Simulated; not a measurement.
# Ag8Mg8As8, r2SCAN: a self-consistent calculation at fixed positions

Program: an electronic-structure code (development build), plane waves with its own PAW datasets. The cell is strained, with displaced atoms. It was generated, and needn't be a real material.

## Input

Lengths are in Å, energies in eV and positions fractional. Keys for the starting density, mixing and convergence are left out.

```yaml
crystal:
  lattice:
    - [0.00253, 6.347282, 6.35119]
    - [6.366444, -0.001487, 6.355207]
    - [6.349807, 6.334663, 0.015149]
  atoms:
    - { symbol: Ag, position: [0.123991, 0.117318, 0.105828] }
    - { symbol: Ag, position: [0.124499, 0.13195, 0.610843] }
    - { symbol: Ag, position: [0.117095, 0.632636, 0.120689] }
    - { symbol: Ag, position: [0.126409, 0.635134, 0.623969] }
    - { symbol: Ag, position: [0.617283, 0.122288, 0.116685] }
    - { symbol: Ag, position: [0.60662, 0.142741, 0.632127] }
    - { symbol: Ag, position: [0.604704, 0.638898, 0.124433] }
    - { symbol: Ag, position: [0.619824, 0.629079, 0.626408] }
    - { symbol: Mg, position: [0.004153, 0.995124, 0.982759] }
    - { symbol: Mg, position: [0.990536, 0.011511, 0.499332] }
    - { symbol: Mg, position: [0.008854, 0.472782, 0.017387] }
    - { symbol: Mg, position: [0.003822, 0.506372, 0.480528] }
    - { symbol: Mg, position: [0.507796, 0.001051, 0.99314] }
    - { symbol: Mg, position: [0.512904, 0.012348, 0.49319] }
    - { symbol: Mg, position: [0.511015, 0.516638, 0.988674] }
    - { symbol: Mg, position: [0.515938, 0.486051, 0.497355] }
    - { symbol: As, position: [0.242666, 0.257836, 0.25565] }
    - { symbol: As, position: [0.250179, 0.253533, 0.764383] }
    - { symbol: As, position: [0.234218, 0.74252, 0.260891] }
    - { symbol: As, position: [0.239075, 0.735089, 0.746062] }
    - { symbol: As, position: [0.760081, 0.228185, 0.253922] }
    - { symbol: As, position: [0.751784, 0.255752, 0.73714] }
    - { symbol: As, position: [0.755258, 0.74776, 0.245696] }
    - { symbol: As, position: [0.744671, 0.742638, 0.753647] }
kpoints:
  mp_grid: { grid: [3, 3, 3], shift: [0.5, 0.0, 0.5] }
magnetization:
  spin_polarized: false
scf:
  occupations: { method: fermi_dirac }
  lower_state_search: "off"
hamiltonian:
  pseudopotentials: { kind: paw }
  xc: r2scan
basis:
  ecutwfc: 500
```

## Result

- Free energy: -115164.4863 eV per cell, -4798.5203 eV per atom (its zero depends on the PAW datasets)
- Energy extrapolated to zero smearing: -115164.4609 eV per cell
- Valence electrons: 352
- k-points at the start of the run: 14
- Spin: not polarised

Electrons near each atom are the smooth valence density's integral over a sphere (radii in Å: Ag 1.40, Mg 1.40, As 1.40). The spheres may overlap, only waves up to 11 Å⁻¹ are summed, and the values aren't ionic charges.

| Atom | Electrons |
|---|---|
| Ag 1 | 18.27 |
| Ag 2 | 18.20 |
| Ag 3 | 18.27 |
| Ag 4 | 18.25 |
| Ag 5 | 18.17 |
| Ag 6 | 18.28 |
| Ag 7 | 18.20 |
| Ag 8 | 18.20 |
| Mg 9 | 8.83 |
| Mg 10 | 8.80 |
| Mg 11 | 8.80 |
| Mg 12 | 8.81 |
| Mg 13 | 8.87 |
| Mg 14 | 8.79 |
| Mg 15 | 8.82 |
| Mg 16 | 8.86 |
| As 17 | 14.02 |
| As 18 | 14.07 |
| As 19 | 14.04 |
| As 20 | 14.05 |
| As 21 | 14.01 |
| As 22 | 14.04 |
| As 23 | 14.02 |
| As 24 | 14.01 |

Long-wave Fourier components of the smooth valence density, as the integral over the cell of the density times exp(-iG·r), in electrons:

| h k l | d, Å | Re | Im |
|---|---|---|---|
| 0 1 0 | 7.339 | -0.55 | -0.40 |
| 1 1 1 | 7.336 | -2.71 | 0.74 |
| 1 0 0 | 7.332 | 0.83 | -1.22 |
| 0 0 1 | 7.313 | 0.60 | 1.34 |
| 0 1 1 | 6.357 | 6.18 | 0.99 |
| 1 1 0 | 6.346 | 0.81 | 3.75 |
| 1 0 1 | 6.342 | -0.66 | -6.20 |
| 1 2 1 | 4.498 | 0.70 | 0.68 |
| 1 -1 0 | 4.495 | 0.30 | 1.91 |
| 2 1 1 | 4.490 | 0.29 | 7.30 |
| 1 1 2 | 4.485 | 0.55 | -11.6 |
| 1 0 -1 | 4.484 | -0.33 | 3.65 |
| 0 1 -1 | 4.482 | 0.55 | 4.52 |
| 0 2 1 | 3.837 | 4.64 | -2.93 |

This state isn't known to be the ground state.
